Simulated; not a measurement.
# Ru2YbZn2, r2SCAN: a self-consistent calculation at fixed positions

Program: an electronic-structure code (development build), plane waves with its own PAW datasets. The cell is a known structure type with other elements put in, at an estimated volume. It was generated, and needn't be a real material.

## Input

Lengths are in Å, energies in eV and positions fractional. Keys for the starting density, mixing and convergence are left out.

```yaml
crystal:
  lattice:
    - [0.0, 4.08944339, 0.0]
    - [4.08944339, 0.0, 0.0]
    - [2.04472219, 2.04472219, -4.68134092]
  atoms:
    - { symbol: Ru, position: [0.75, 0.25, 0.5] }
    - { symbol: Ru, position: [0.25, 0.75, 0.5] }
    - { symbol: Yb, position: [0.0, 0.0, 0.0] }
    - { symbol: Zn, position: [0.375, 0.375, 0.25] }
    - { symbol: Zn, position: [0.625, 0.625, 0.75] }
kpoints:
  mp_grid: { grid: [5, 5, 4], shift: [0.0, 0.0, 0.0] }
magnetization:
  spin_polarized: false
scf:
  occupations: { method: tetrahedron }
  lower_state_search: standard
hamiltonian:
  pseudopotentials: { kind: paw }
  xc: r2scan
basis:
  ecutwfc: 500
```

## Result

- Free energy: -32237.7066 eV per cell, -6447.5413 eV per atom (its zero depends on the PAW datasets)
- Valence electrons: 80
- k-points at the start of the run: 33
- Spin: not polarised

Electrons near each atom are the smooth valence density's integral over a sphere (radii in Å: Ru 1.40, Yb 1.40, Zn 1.40). The spheres may overlap, only waves up to 11 Å⁻¹ are summed, and the values aren't ionic charges.

| Atom | Electrons |
|---|---|
| Ru 1 | 15.38 |
| Ru 2 | 15.38 |
| Yb 3 | 22.11 |
| Zn 4 | 12.15 |
| Zn 5 | 12.15 |

Long-wave Fourier components of the smooth valence density, as its integral over the cell times exp(-iG·r), in electrons:

| h k l | d, Å | Re | Im |
|---|---|---|---|
| 0 0 1 | 4.681 | -5.80 | 0.00 |
| 0 1 0 | 3.748 | 5.09 | 0.00 |
| 0 1 1 | 3.748 | 5.09 | 0.00 |
| 1 0 0 | 3.748 | 5.09 | 0.00 |
| 1 0 1 | 3.748 | 5.09 | 0.00 |
| 1 1 1 | 2.892 | 13.9 | 0.00 |
| 1 -1 0 | 2.892 | 13.9 | 0.00 |
| 0 1 2 | 2.481 | 25.0 | 0.00 |
| 0 1 -1 | 2.481 | 25.0 | 0.00 |
| 1 0 2 | 2.481 | 25.0 | 0.00 |
| 1 0 -1 | 2.481 | 25.0 | 0.00 |
| 1 1 0 | 2.460 | 30.0 | 0.00 |
| 1 1 2 | 2.460 | 30.0 | 0.00 |
| 1 -1 1 | 2.460 | 30.0 | 0.00 |

This state isn't known to be the ground state.
